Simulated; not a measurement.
# Rh4Ca2, a composed functional: a self-consistent calculation at fixed positions

Program: an electronic-structure code (development build), plane waves with its own PAW datasets. The cell is a known structure type with other elements put in, then strained and with its atoms displaced. It was generated, and needn't be a real material.

## Input

Lengths are in Å, energies in eV and positions fractional. Keys for the starting density, mixing and convergence are left out.

```yaml
crystal:
  lattice:
    - [0.002342, 3.628156, 3.622121]
    - [3.616927, 0.015718, 3.608745]
    - [3.632175, 3.630027, 0.000471]
  atoms:
    - { symbol: Rh, position: [0.548343, 0.615261, 0.668807] }
    - { symbol: Rh, position: [0.145463, 0.606848, 0.61523] }
    - { symbol: Rh, position: [0.69752, 0.628697, 0.089121] }
    - { symbol: Rh, position: [0.577112, 0.171294, 0.596406] }
    - { symbol: Ca, position: [0.997365, 0.014683, 0.968188] }
    - { symbol: Ca, position: [0.290842, 0.238598, 0.217846] }
kpoints:
  mp_grid: { grid: [4, 4, 4], shift: [0.5, 0.0, 0.0] }
magnetization:
  spin_polarized: false
scf:
  occupations: { method: gaussian, width: 0.0881 }
  lower_state_search: "off"
hamiltonian:
  pseudopotentials: { kind: paw }
  xc: { exchange: { b88: 0.76, rpbe: 0.24 }, correlation: pbe }
basis:
  ecutwfc: 420
```

## Result

- Free energy: -29313.1173 eV per cell, -4885.5196 eV per atom (its zero depends on the PAW datasets)
- Energy extrapolated to zero smearing: -29313.1079 eV per cell
- Valence electrons: 88
- k-points at the start of the run: 32
- Spin: not polarised

Electrons near each atom are the smooth valence density's integral over a sphere (radii in Å: Rh 1.40, Ca 1.40). The spheres may overlap, only waves up to 11 Å⁻¹ are summed, and the values aren't ionic charges.

| Atom | Electrons |
|---|---|
| Rh 1 | 16.78 |
| Rh 2 | 16.94 |
| Rh 3 | 16.58 |
| Rh 4 | 16.79 |
| Ca 5 | 8.81 |
| Ca 6 | 8.86 |

Long-wave Fourier components of the smooth valence density, as the integral over the cell of the density times exp(-iG·r), in electrons:

| h k l | d, Å | Re | Im |
|---|---|---|---|
| 1 1 1 | 4.187 | -14.2 | -7.91 |
| 0 0 1 | 4.186 | -7.61 | 15.3 |
| 1 0 0 | 4.184 | -15.3 | 5.39 |
| 0 1 0 | 4.163 | -15.5 | 7.14 |
| 0 1 1 | 3.623 | -1.38 | -0.91 |
| 1 0 1 | 3.621 | 11.7 | 3.05 |
| 1 1 0 | 3.615 | 0.83 | 3.83 |
| 1 1 2 | 2.568 | 8.55 | 7.21 |
| 1 0 -1 | 2.564 | 8.69 | 12.0 |
| 2 1 1 | 2.563 | 8.65 | -7.68 |
| 1 -1 0 | 2.555 | 9.51 | -4.07 |
| 1 2 1 | 2.555 | 9.58 | -2.49 |
| 0 1 -1 | 2.554 | 10.1 | 7.98 |
| 0 1 2 | 2.189 | 10.9 | 15.1 |

This state isn't known to be the ground state.
